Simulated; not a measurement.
# Ni3Ga2Ti3, PBE: a self-consistent calculation at fixed positions

Program: an electronic-structure code (development build), plane waves with its own PAW datasets. The cell is a crystal's, with a point defect. It was generated, and needn't be a real material.

## Input

Lengths are in Å, energies in eV and positions fractional. Keys for the starting density, mixing and convergence are left out.

```yaml
crystal:
  lattice:
    - [3.461415, 5.998029, -0.000241]
    - [-3.519087, 6.031325, 0.032761]
    - [-0.015375, 0.008747, 3.197072]
  atoms:
    - { symbol: Ni, position: [0.005693, 0.982453, 0.488751] }
    - { symbol: Ni, position: [0.323518, 0.353528, 0.990387] }
    - { symbol: Ni, position: [0.681333, 0.662365, 0.984971] }
    - { symbol: Ga, position: [0.266521, 0.728653, 0.027488] }
    - { symbol: Ga, position: [0.005326, 0.270483, 0.024395] }
    - { symbol: Ti, position: [0.611608, 0.390188, 0.469364] }
    - { symbol: Ti, position: [0.391247, 0.004552, 0.51391] }
    - { symbol: Ti, position: [0.000982, 0.614096, 0.489426] }
kpoints:
  mp_grid: { grid: [3, 3, 6], shift: [0.0, 0.5, 0.5] }
magnetization:
  spin_polarized: false
scf:
  occupations: { method: fermi_dirac, width: 0.1087 }
  lower_state_search: "off"
hamiltonian:
  pseudopotentials: { kind: paw }
  xc: pbe
basis:
  ecutwfc: 420
```

## Result

- Free energy: -32585.7735 eV per cell, -4073.2217 eV per atom (its zero depends on the PAW datasets)
- Energy extrapolated to zero smearing: -32585.6111 eV per cell
- Valence electrons: 116
- k-points at the start of the run: 27
- Spin: not polarised

Electrons near each atom are the smooth valence density's integral over a sphere (radii in Å: Ni 1.38, Ga 1.40, Ti 1.40). The spheres may overlap, only waves up to 11 Å⁻¹ are summed, and the values aren't ionic charges.

| Atom | Electrons |
|---|---|
| Ni 1 | 17.66 |
| Ni 2 | 17.72 |
| Ni 3 | 17.65 |
| Ga 4 | 12.36 |
| Ga 5 | 12.26 |
| Ti 6 | 10.68 |
| Ti 7 | 10.63 |
| Ti 8 | 10.81 |

Long-wave Fourier components of the smooth valence density, as its integral over the cell times exp(-iG·r), in electrons:

| h k l | d, Å | Re | Im |
|---|---|---|---|
| 0 1 0 | 6.062 | -10.8 | 2.70 |
| 1 1 0 | 6.014 | 4.13 | -8.39 |
| 1 0 0 | 6.012 | 7.13 | -12.3 |
| 1 2 0 | 3.491 | 20.3 | -5.95 |
| 1 -1 0 | 3.490 | 21.9 | -7.54 |
| 2 1 0 | 3.463 | 30.5 | -2.71 |
| 0 0 1 | 3.197 | 10.0 | -3.21 |
| 0 2 0 | 3.031 | -4.35 | 3.42 |
| 2 2 0 | 3.007 | 10.3 | 6.85 |
| 2 0 0 | 3.006 | 6.53 | 0.60 |
| 0 1 1 | 2.841 | -27.3 | -0.53 |
| 1 1 1 | 2.829 | -15.4 | -13.3 |
| 1 0 -1 | 2.829 | -12.4 | -5.21 |
| 1 1 -1 | 2.817 | -14.9 | -3.82 |

This state isn't known to be the ground state.
